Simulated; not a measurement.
# CuTb, PBE: a self-consistent calculation at fixed positions

Program: an electronic-structure code (development build), plane waves with its own PAW datasets. The system is an isolated atom, molecule or cluster in a periodic box.

## Input

Lengths are in Å, energies in eV and positions fractional. Keys for the starting density, mixing and convergence are left out.

```yaml
crystal:
  lattice:
    - [8.362425, 0.0, 0.0]
    - [0.0, 9.832719, 0.0]
    - [0.0, 0.0, 7.468335]
  atoms:
    - { symbol: Cu, position: [0.129642, 0.474811, 0.538715] }
    - { symbol: Tb, position: [0.216184, 0.248681, 0.275651] }
kpoints:
  mp_grid: { grid: [1, 1, 1], shift: [0.0, 0.0, 0.0] }
magnetization:
  spin_polarized: false
scf:
  occupations: { method: fermi_dirac }
  lower_state_search: "off"
hamiltonian:
  pseudopotentials: { kind: paw }
  xc: pbe
basis:
  ecutwfc: 420
```

## Result

- Free energy: -16559.7724 eV per cell, -8279.8862 eV per atom (its zero depends on the PAW datasets)
- Energy extrapolated to zero smearing: -16559.2526 eV per cell
- Valence electrons: 38
- k-points at the start of the run: 1
- Spin: not polarised

Electrons near each atom are the smooth valence density's integral over a sphere (radii in Å: Cu 1.40, Tb 1.40). The spheres may overlap, only waves up to 11 Å⁻¹ are summed, and the values aren't ionic charges.

| Atom | Electrons |
|---|---|
| Cu 1 | 18.07 |
| Tb 2 | 16.78 |

Long-wave Fourier components of the smooth valence density, as its integral over the cell times exp(-iG·r), in electrons:

| h k l | d, Å | Re | Im |
|---|---|---|---|
| 0 1 0 | 9.833 | -18.2 | -20.6 |
| 1 0 0 | 8.362 | 16.3 | -30.2 |
| 0 0 1 | 7.468 | -20.5 | -12.3 |
| 1 1 0 | 6.370 | -30.2 | 7.31 |
| 1 -1 0 | 6.370 | 5.98 | 18.1 |
| 0 1 1 | 5.947 | 1.90 | 1.09 |
| 0 1 -1 | 5.947 | 32.2 | 9.65 |
| 1 0 1 | 5.570 | -24.4 | 14.5 |
| 1 0 -1 | 5.570 | -0.05 | 15.3 |
| 0 2 0 | 4.916 | 1.06 | 5.16 |
| 1 1 1 | 4.847 | 9.83 | 1.75 |
| 1 1 -1 | 4.847 | 21.2 | -20.9 |
| 1 -1 1 | 4.847 | 6.55 | -31.1 |
| 1 -1 -1 | 4.847 | 7.23 | 2.49 |

This state isn't known to be the ground state.
